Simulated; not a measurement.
# Se4Eu2, a composed functional: a self-consistent calculation at fixed positions

Program: an electronic-structure code (development build), plane waves with its own PAW datasets. The cell is a known structure type with other elements put in, at an estimated volume. It was generated, and needn't be a real material. It carries a charge of +2 e.

## Input

Lengths are in Å, energies in eV and positions fractional. Keys for the starting density, mixing and convergence are left out.

```yaml
crystal:
  lattice:
    - [4.193565, 0.0, 0.0]
    - [0.0, 4.193565, 0.0]
    - [0.0, 0.0, 8.568346]
  atoms:
    - { symbol: Se, position: [0.0, 0.0, 0.0] }
    - { symbol: Se, position: [0.5, 0.5, 0.0] }
    - { symbol: Se, position: [0.5, 0.0, 0.63] }
    - { symbol: Se, position: [0.0, 0.5, 0.37] }
    - { symbol: Eu, position: [0.5, 0.0, 0.27] }
    - { symbol: Eu, position: [0.0, 0.5, 0.73] }
kpoints:
  mp_grid: { grid: [4, 4, 2], shift: [0.0, 0.0, 0.0] }
magnetization:
  spin_polarized: false
scf:
  occupations: { method: fermi_dirac }
  lower_state_search: standard
hamiltonian:
  pseudopotentials: { kind: paw }
  xc: { exchange: r2scan, correlation: pbe }
total_charge: 2
basis:
  ecutwfc: 500
```

## Result

- Free energy: -39484.6109 eV per cell, -6580.7685 eV per atom (its zero depends on the PAW datasets)
- Energy extrapolated to zero smearing: -39484.5494 eV per cell
- Valence electrons: 96
- k-points at the start of the run: 20 (the crystal's symmetry wasn't imposed)
- Spin: not polarised

Electrons near each atom are the smooth valence density's integral over a sphere (radii in Å: Se 1.40, Eu 1.40). The spheres may overlap, only waves up to 11 Å⁻¹ are summed, and the values aren't ionic charges.

| Atom | Electrons |
|---|---|
| Se 1 | 14.70 |
| Se 2 | 14.70 |
| Se 3 | 14.86 |
| Se 4 | 14.86 |
| Eu 5 | 14.37 |
| Eu 6 | 14.37 |

Long-wave Fourier components of the smooth valence density, as the integral over the cell of the density times exp(-iG·r), in electrons:

| h k l | d, Å | Re | Im |
|---|---|---|---|
| 0 0 1 | 8.568 | 5.50 | 0.00 |
| 0 0 2 | 4.284 | 0.54 | 0.00 |
| 0 1 1 | 3.767 | 0.00 | -4.28 |
| 0 1 -1 | 3.767 | 0.00 | 4.28 |
| 1 0 1 | 3.767 | 0.00 | 4.28 |
| 1 0 -1 | 3.767 | 0.00 | -4.28 |
| 0 1 2 | 2.997 | 0.00 | -17.0 |
| 0 1 -2 | 2.997 | 0.00 | 17.0 |
| 1 0 2 | 2.997 | 0.00 | 17.0 |
| 1 0 -2 | 2.997 | 0.00 | -17.0 |
| 1 1 0 | 2.965 | -18.7 | 0.00 |
| 1 -1 0 | 2.965 | -18.7 | 0.00 |
| 0 0 3 | 2.856 | 43.5 | 0.00 |
| 1 1 1 | 2.802 | 37.1 | 0.00 |

This state isn't known to be the ground state. Spin polarisation was switched off, and a magnetic state may lie much lower.
